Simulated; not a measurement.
# NiAgO2, r2SCAN +U: a self-consistent calculation at fixed positions

Program: an electronic-structure code (development build), plane waves with its own PAW datasets. The cell is strained, with displaced atoms. It was generated, and needn't be a real material.

## Input

Lengths are in Å, energies in eV and positions fractional. Keys for the starting density, mixing and convergence are left out.

```yaml
crystal:
  lattice:
    - [2.983662, -0.001736, -0.005536]
    - [-1.493334, 2.575647, 0.006751]
    - [-0.010531, -1.706934, 6.189185]
  atoms:
    - { symbol: Ni, position: [0.512448, 0.943492, 0.515479] }
    - { symbol: Ag, position: [0.964341, 0.956637, 0.983046] }
    - { symbol: O, position: [0.109846, 0.228227, 0.347681] }
    - { symbol: O, position: [0.875846, 0.783599, 0.639196] }
kpoints:
  mp_grid: { grid: [7, 7, 3], shift: [0.0, 0.5, 0.5] }
magnetization:
  spin_polarized: true
scf:
  occupations: { method: gaussian, width: 0.0103 }
hamiltonian:
  pseudopotentials: { kind: paw }
  xc: r2scan
  hubbard:
    projectors: all-electron-ortho-atomic
    sites: [{ species: Ni, l: d, u: 4.93, j: 0.52 }]
basis:
  ecutwfc: 500
```

## Result

- Free energy: -14581.7693 eV per cell, -3645.4423 eV per atom (its zero depends on the PAW datasets)
- Energy extrapolated to zero smearing: -14581.7693 eV per cell
- Valence electrons: 49
- k-points at the start of the run: 74
- Spin: collinear
- Total spin moment of the cell: about 1.0 μB

Electrons near each atom are the smooth valence density's integral over a sphere (radii in Å: Ni 1.38, Ag 1.40, O 0.95). The spheres may overlap, only waves up to 11 Å⁻¹ are summed, and the values aren't ionic charges. The spin moments are the program's own, from other spheres that don't overlap.

| Atom | Electrons | Spin moment, μB |
|---|---|---|
| Ni 1 | 18.83 | 1.23 |
| Ag 2 | 18.02 | -0.04 |
| O 3 | 5.63 | -0.24 |
| O 4 | 5.85 | -0.10 |

Eigenvalues of the Hubbard occupation matrices (spin up; spin down):

- Ni 1 3d: 0.83 0.94 0.99 0.99 0.99; 0.18 0.23 0.99 0.99 1.00

Long-wave Fourier components of the smooth valence density, as its integral over the cell times exp(-iG·r), in electrons:

| h k l | d, Å | Re | Im |
|---|---|---|---|
| 0 0 1 | 6.192 | -6.41 | 3.10 |
| 0 0 2 | 3.096 | 23.6 | -0.08 |
| 1 -1 0 | 2.560 | 6.06 | 5.14 |
| 1 0 0 | 2.555 | 4.32 | 3.71 |
| 0 1 -1 | 2.549 | 5.11 | -4.01 |
| 1 0 -1 | 2.487 | 23.5 | 1.46 |
| 1 -1 1 | 2.485 | 21.3 | -5.44 |
| 0 1 0 | 2.483 | 23.1 | 7.07 |
| 1 -1 -1 | 2.262 | 13.7 | -5.61 |
| 1 0 1 | 2.254 | 13.6 | 0.58 |
| 0 1 -2 | 2.249 | 12.5 | 7.38 |
| 1 0 -2 | 2.121 | -7.20 | -0.96 |
| 0 1 1 | 2.119 | -7.88 | 0.55 |
| 1 -1 2 | 2.116 | -5.00 | 7.03 |

This state isn't known to be the ground state.
